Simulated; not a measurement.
# S7KP2InC, PBEsol: a self-consistent calculation at fixed positions

Program: an electronic-structure code (development build), plane waves with its own PAW datasets. The cell is a crystal's, with a point defect. It was generated, and needn't be a real material.

## Input

Lengths are in Å, energies in eV and positions fractional. Keys for the starting density, mixing and convergence are left out.

```yaml
crystal:
  lattice:
    - [4.319757, 5.160173, 0.03174]
    - [4.430372, -5.257274, -0.15478]
    - [1.065332, -0.127585, -6.551714]
  atoms:
    - { symbol: S, position: [0.686604, 0.638887, 0.282925] }
    - { symbol: S, position: [0.359343, 0.294549, 0.715528] }
    - { symbol: S, position: [0.891647, 0.510573, 0.81185] }
    - { symbol: S, position: [0.47543, 0.10402, 0.181799] }
    - { symbol: K, position: [0.917497, 0.108601, 0.508154] }
    - { symbol: P, position: [0.960717, 0.629006, 0.071883] }
    - { symbol: P, position: [0.349748, 0.03268, 0.913138] }
    - { symbol: In, position: [0.493075, 0.497909, 0.975523] }
    - { symbol: S, position: [0.020089, 0.964177, 0.028592] }
    - { symbol: S, position: [0.185357, 0.519444, 0.266092] }
    - { symbol: S, position: [0.458584, 0.809581, 0.741796] }
    - { symbol: C, position: [0.385148, 0.76725, 0.336631] }
kpoints:
  mp_grid: { grid: [3, 3, 3], shift: [0.0, 0.0, 0.0] }
magnetization:
  spin_polarized: false
scf:
  occupations: { method: fermi_dirac }
  lower_state_search: "off"
hamiltonian:
  pseudopotentials: { kind: paw }
  xc: pbesol
total_charge: 2
basis:
  ecutwfc: 420
```

## Result

- Free energy: -14969.8740 eV per cell, -1247.4895 eV per atom (its zero depends on the PAW datasets)
- Energy extrapolated to zero smearing: -14969.8519 eV per cell
- Valence electrons: 76
- k-points at the start of the run: 14
- Spin: not polarised

Electrons near each atom are the smooth valence density's integral over a sphere (radii in Å: S 1.32, K 1.40, P 1.39, In 1.40, C 1.06). The spheres may overlap, only waves up to 11 Å⁻¹ are summed, and the values aren't ionic charges.

| Atom | Electrons |
|---|---|
| S 1 | 5.11 |
| S 2 | 5.31 |
| S 3 | 5.20 |
| S 4 | 5.15 |
| K 5 | 7.76 |
| P 6 | 4.82 |
| P 7 | 4.97 |
| In 8 | 11.33 |
| S 9 | 5.20 |
| S 10 | 5.17 |
| S 11 | 5.14 |
| C 12 | 3.01 |

Long-wave Fourier components of the smooth valence density, as its integral over the cell times exp(-iG·r), in electrons:

| h k l | d, Å | Re | Im |
|---|---|---|---|
| 0 1 0 | 6.689 | -7.68 | 3.23 |
| 1 0 0 | 6.588 | -9.74 | -4.47 |
| 0 0 1 | 6.533 | 14.5 | -1.13 |
| 1 -1 0 | 5.205 | 8.96 | -0.51 |
| 0 1 1 | 5.092 | -4.18 | 4.63 |
| 1 0 1 | 4.919 | -7.87 | -5.89 |
| 1 0 -1 | 4.402 | -9.50 | -1.42 |
| 0 1 -1 | 4.344 | -14.5 | 3.39 |
| 1 1 0 | 4.308 | 4.64 | -3.66 |
| 1 -1 -1 | 4.143 | 4.39 | -16.0 |
| 1 -1 1 | 4.003 | 7.64 | -11.8 |
| 1 1 1 | 3.924 | 4.53 | 2.49 |
| 0 2 0 | 3.344 | 12.7 | -9.39 |
| 1 1 -1 | 3.340 | -2.28 | 2.23 |

This state isn't known to be the ground state.
